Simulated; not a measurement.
# Sb2Na2Ti2O, r2SCAN with spin-orbit coupling: a self-consistent calculation at fixed positions

Program: an electronic-structure code (development build), plane waves with its own PAW datasets. The cell is strained, with displaced atoms. It was generated, and needn't be a real material.

## Input

Lengths are in Å, energies in eV and positions fractional. Keys for the starting density, mixing and convergence are left out.

```yaml
crystal:
  lattice:
    - [-0.012021, 4.177782, 0.013285]
    - [4.164932, -0.012021, 0.014058]
    - [2.048428, 2.056394, -8.165764]
  atoms:
    - { symbol: Sb, position: [0.090808, 0.12176, 0.757685] }
    - { symbol: Sb, position: [0.837429, 0.871487, 0.259246] }
    - { symbol: Na, position: [0.27489, 0.343513, 0.360066] }
    - { symbol: Na, position: [0.684036, 0.686536, 0.636653] }
    - { symbol: Ti, position: [0.495796, 0.002716, 0.99279], spin: 1, spin_axis: [-0.00288, 0.99999, 0.00318] }
    - { symbol: Ti, position: [0.013019, 0.435308, 0.984391], spin: 1, spin_axis: [-0.00288, 0.99999, 0.00318] }
    - { symbol: O, position: [0.507519, 0.469031, 0.006719] }
kpoints:
  mp_grid: { grid: [5, 5, 3], shift: [0.0, 0.5, 0.0] }
magnetization:
  noncollinear: true
  spin_orbit: true
scf:
  occupations: { method: fermi_dirac }
hamiltonian:
  pseudopotentials: { kind: paw_fr }
  xc: r2scan
basis:
  ecutwfc: 500
```

## Result

- Free energy: -21535.0608 eV per cell, -3076.4373 eV per atom (its zero depends on the PAW datasets)
- Energy extrapolated to zero smearing: -21535.0326 eV per cell
- Valence electrons: 78
- k-points at the start of the run: 75
- Spin: spinor wavefunctions
- Total spin moment of the cell: about (0.0, 1.6, 0.0) μB

Electrons near each atom are the smooth valence density's integral over a sphere (radii in Å: Sb 1.40, Na 1.40, Ti 1.40, O 0.95). The spheres may overlap, only waves up to 11 Å⁻¹ are summed, and the values aren't ionic charges. The spin moments are the program's own, under a smooth weight round each atom that overlaps its neighbours', so an atom can show some of a neighbour's spin and they needn't add up to the total.

| Atom | Electrons | Spin moment (x, y, z), μB |
|---|---|---|
| Sb 1 | 13.40 | 0.00, -0.01, 0.00 |
| Sb 2 | 13.25 | 0.00, -0.04, 0.00 |
| Na 3 | 8.31 | 0.00, 0.00, 0.00 |
| Na 4 | 8.31 | 0.00, 0.00, 0.00 |
| Ti 5 | 11.05 | 0.00, 0.69, 0.00 |
| Ti 6 | 11.04 | 0.00, 0.59, 0.00 |
| O 7 | 5.74 | 0.00, 0.08, 0.00 |

Long-wave Fourier components of the smooth valence density, as its integral over the cell times exp(-iG·r), in electrons:

| h k l | d, Å | Re | Im |
|---|---|---|---|
| 0 0 1 | 8.179 | 16.7 | 1.19 |
| 0 0 2 | 4.090 | -1.93 | 4.43 |
| 1 0 0 | 4.054 | 5.88 | 2.20 |
| 0 1 0 | 4.043 | 4.40 | -3.74 |
| 1 0 1 | 4.042 | 2.38 | 1.55 |
| 0 1 1 | 4.029 | 6.22 | -4.89 |
| 1 0 -1 | 3.327 | -5.64 | -3.58 |
| 0 1 -1 | 3.321 | -4.47 | -6.54 |
| 1 0 2 | 3.306 | -4.63 | 1.07 |
| 0 1 2 | 3.299 | -3.88 | -4.22 |
| 1 -1 0 | 2.958 | 20.7 | 8.48 |
| 1 1 1 | 2.941 | 21.1 | 1.07 |
| 1 -1 1 | 2.782 | -14.9 | -0.56 |
| 1 -1 -1 | 2.781 | -18.5 | 0.74 |

This state isn't known to be the ground state.
